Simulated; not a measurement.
# Na6In2P4, revPBE with spin-orbit coupling: a self-consistent calculation at fixed positions

Program: an electronic-structure code (development build), plane waves with its own PAW datasets. The cell is a known structure type with other elements put in, then strained and with its atoms displaced. It was generated, and needn't be a real material.

## Input

Lengths are in Å, energies in eV and positions fractional. Keys for the starting density, mixing and convergence are left out.

```yaml
crystal:
  lattice:
    - [-0.021842, 0.008331, 6.32039]
    - [7.006394, 0.009209, -0.024344]
    - [3.523088, 6.849095, -3.163323]
  atoms:
    - { symbol: Na, position: [0.219196, 0.488116, 0.987939] }
    - { symbol: Na, position: [0.778054, 0.502311, 0.034568] }
    - { symbol: In, position: [0.266178, 0.972874, 0.9936] }
    - { symbol: In, position: [0.707171, 0.996107, 0.974894] }
    - { symbol: P, position: [0.095939, 0.076985, 0.189848] }
    - { symbol: P, position: [0.88534, 0.899869, 0.791378] }
    - { symbol: P, position: [0.412259, 0.286305, 0.834381] }
    - { symbol: P, position: [0.60269, 0.737626, 0.200234] }
    - { symbol: Na, position: [0.310983, 0.031225, 0.584985] }
    - { symbol: Na, position: [0.710363, 0.994739, 0.414455] }
    - { symbol: Na, position: [0.177807, 0.607797, 0.408762] }
    - { symbol: Na, position: [0.840235, 0.348025, 0.619203] }
kpoints:
  mp_grid: { grid: [3, 3, 3], shift: [0.5, 0.0, 0.5] }
magnetization:
  noncollinear: true
  spin_orbit: true
scf:
  occupations: { method: fermi_dirac, width: 0.0129 }
hamiltonian:
  pseudopotentials: { kind: paw_fr }
  xc: revpbe
total_charge: 1
basis:
  ecutwfc: 420
```

## Result

- Free energy: -23179.9982 eV per cell, -1931.6665 eV per atom (its zero depends on the PAW datasets)
- Energy extrapolated to zero smearing: -23179.9940 eV per cell
- Valence electrons: 99
- k-points at the start of the run: 14
- Spin: spinor wavefunctions, with every site's spin moment under 0.01 μB

Electrons near each atom are the smooth valence density's integral over a sphere (radii in Å: Na 1.40, In 1.40, P 1.39). The spheres may overlap, only waves up to 11 Å⁻¹ are summed, and the values aren't ionic charges.

| Atom | Electrons |
|---|---|
| Na 1 | 8.26 |
| Na 2 | 8.25 |
| In 3 | 11.84 |
| In 4 | 11.88 |
| P 5 | 4.35 |
| P 6 | 4.49 |
| P 7 | 4.62 |
| P 8 | 4.75 |
| Na 9 | 8.20 |
| Na 10 | 8.24 |
| Na 11 | 8.18 |
| Na 12 | 8.21 |

Long-wave Fourier components of the smooth valence density, as its integral over the cell times exp(-iG·r), in electrons:

| h k l | d, Å | Re | Im |
|---|---|---|---|
| 0 0 1 | 6.849 | 18.1 | 2.00 |
| 0 1 1 | 6.244 | 14.0 | 5.26 |
| 0 1 0 | 6.231 | 16.8 | -0.58 |
| 1 0 0 | 5.745 | 1.52 | 0.29 |
| 1 0 -1 | 5.733 | -3.31 | -0.03 |
| 1 -1 -1 | 4.709 | 0.72 | -1.26 |
| 1 1 0 | 4.677 | -8.02 | 1.47 |
| 1 -1 0 | 3.881 | -13.6 | 2.86 |
| 1 -1 -2 | 3.880 | 0.75 | 0.11 |
| 1 1 1 | 3.869 | -1.63 | -2.05 |
| 1 1 -1 | 3.856 | -5.97 | -1.65 |
| 0 1 2 | 3.830 | -4.77 | 4.48 |
| 0 1 -1 | 3.821 | -9.74 | -0.21 |
| 1 0 1 | 3.706 | -2.70 | -0.15 |

A later search on this cell and these settings reached a state 3.3 meV per atom lower, so the state above isn't the ground state.
